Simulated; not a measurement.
# F6Rb2Co, r2SCAN: a self-consistent calculation at fixed positions

Program: an electronic-structure code (development build), plane waves with its own PAW datasets. The cell matches entry 1532030 of the Crystallography Open Database, at 1.028 times its volume per atom.

## Input

Lengths are in Å, energies in eV and positions fractional. Keys for the starting density, mixing and convergence are left out.

```yaml
crystal:
  lattice:
    - [0.0, 4.26863355, 4.26863355]
    - [4.26863355, 0.0, 4.26863355]
    - [4.26863355, 4.26863355, 0.0]
  atoms:
    - { symbol: F, position: [0.805, 0.195, 0.195] }
    - { symbol: F, position: [0.195, 0.805, 0.195] }
    - { symbol: F, position: [0.195, 0.805, 0.805] }
    - { symbol: F, position: [0.805, 0.195, 0.805] }
    - { symbol: F, position: [0.195, 0.195, 0.805] }
    - { symbol: F, position: [0.805, 0.805, 0.195] }
    - { symbol: Rb, position: [0.25, 0.25, 0.25] }
    - { symbol: Rb, position: [0.75, 0.75, 0.75] }
    - { symbol: Co, position: [0.0, 0.0, 0.0] }
kpoints:
  mp_grid: { grid: [4, 4, 4], shift: [0.0, 0.0, 0.0] }
magnetization:
  spin_polarized: false
scf:
  occupations: { method: methfessel_paxton, width: 0.0942 }
  lower_state_search: "off"
hamiltonian:
  pseudopotentials: { kind: paw }
  xc: r2scan
basis:
  ecutwfc: 500
```

## Result

- Free energy: -16549.8857 eV per cell, -1838.8762 eV per atom (its zero depends on the PAW datasets)
- Energy extrapolated to zero smearing: -16549.8783 eV per cell
- Valence electrons: 77
- k-points at the start of the run: 8
- Spin: not polarised

Electrons near each atom are the smooth valence density's integral over a sphere (radii in Å: F 0.96, Rb 1.40, Co 1.39). The spheres may overlap, only waves up to 11 Å⁻¹ are summed, and the values aren't ionic charges.

| Atom | Electrons |
|---|---|
| F 1 | 6.82 |
| F 2 | 6.82 |
| F 3 | 6.82 |
| F 4 | 6.82 |
| F 5 | 6.82 |
| F 6 | 6.82 |
| Rb 7 | 7.47 |
| Rb 8 | 7.47 |
| Co 9 | 21.62 |

Long-wave Fourier components of the smooth valence density, as its integral over the cell times exp(-iG·r), in electrons:

| h k l | d, Å | Re | Im |
|---|---|---|---|
| 0 0 1 | 4.929 | 27.8 | 0.00 |
| 0 1 0 | 4.929 | 27.8 | 0.00 |
| 1 0 0 | 4.929 | 27.8 | 0.00 |
| 1 1 1 | 4.929 | 27.8 | 0.00 |
| 0 1 1 | 4.269 | 17.7 | 0.00 |
| 1 0 1 | 4.269 | 17.7 | 0.00 |
| 1 1 0 | 4.269 | 17.7 | 0.00 |
| 0 1 -1 | 3.018 | 14.7 | 0.00 |
| 1 0 -1 | 3.018 | 14.7 | 0.00 |
| 1 1 2 | 3.018 | 14.7 | 0.00 |
| 1 2 1 | 3.018 | 14.7 | 0.00 |
| 1 -1 0 | 3.018 | 14.7 | 0.00 |
| 2 1 1 | 3.018 | 14.7 | 0.00 |
| 0 1 2 | 2.574 | 9.42 | 0.00 |

This state isn't known to be the ground state.
